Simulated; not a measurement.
# TaF3, a composed functional: a self-consistent calculation at fixed positions

Program: an electronic-structure code (development build), plane waves with its own PAW datasets. The cell is a known structure type with other elements put in, at an estimated volume, with no exact symmetry. It was generated, and needn't be a real material.

## Input

Lengths are in Å, energies in eV and positions fractional. Keys for the starting density, mixing and convergence are left out.

```yaml
crystal:
  lattice:
    - [3.9523392, -0.03322693, 0.0064778]
    - [-0.03322693, 3.93106239, 0.00112534]
    - [0.0064778, 0.00112534, 4.05043355]
  atoms:
    - { symbol: Ta, position: [0.988993, 0.010286, 0.000291] }
    - { symbol: F, position: [0.500119, 0.005025, 0.011241] }
    - { symbol: F, position: [0.998005, 0.509703, 0.957932] }
    - { symbol: F, position: [0.017178, 0.008152, 0.501546] }
kpoints:
  mp_grid: { grid: [5, 5, 5], shift: [0.0, 0.5, 0.5] }
magnetization:
  spin_polarized: false
scf:
  occupations: { method: cold, width: 0.2236 }
  lower_state_search: "off"
hamiltonian:
  pseudopotentials: { kind: paw }
  xc: { exchange: r2scan, correlation: pbesol }
basis:
  ecutwfc: 500
```

## Result

- Free energy: -12391.8031 eV per cell, -3097.9508 eV per atom (its zero depends on the PAW datasets)
- Energy extrapolated to zero smearing: -12391.7999 eV per cell
- Valence electrons: 34
- k-points at the start of the run: 63
- Spin: not polarised

Electrons near each atom are the smooth valence density's integral over a sphere (radii in Å: Ta 1.40, F 0.96). The spheres may overlap, only waves up to 11 Å⁻¹ are summed, and the values aren't ionic charges.

| Atom | Electrons |
|---|---|
| Ta 1 | 11.88 |
| F 2 | 6.86 |
| F 3 | 6.87 |
| F 4 | 6.83 |

Long-wave Fourier components of the smooth valence density, as its integral over the cell times exp(-iG·r), in electrons:

| h k l | d, Å | Re | Im |
|---|---|---|---|
| 0 0 1 | 4.050 | 14.5 | 1.22 |
| 1 0 0 | 3.952 | 14.5 | 0.00 |
| 0 1 0 | 3.931 | 14.5 | -0.68 |
| 1 0 1 | 2.833 | 0.69 | 2.88 |
| 1 0 -1 | 2.824 | 0.70 | -0.73 |
| 0 1 1 | 2.822 | 0.91 | -1.71 |
| 0 1 -1 | 2.820 | 1.10 | 1.74 |
| 1 -1 0 | 2.811 | 0.79 | -0.03 |
| 1 1 0 | 2.764 | 0.69 | -0.38 |
| 1 -1 1 | 2.311 | -8.90 | -0.42 |
| 1 -1 -1 | 2.307 | -9.06 | 1.26 |
| 1 1 1 | 2.286 | -8.90 | 0.28 |
| 1 1 -1 | 2.280 | -8.81 | 1.93 |
| 0 0 2 | 2.025 | 15.3 | 1.38 |

This state isn't known to be the ground state.
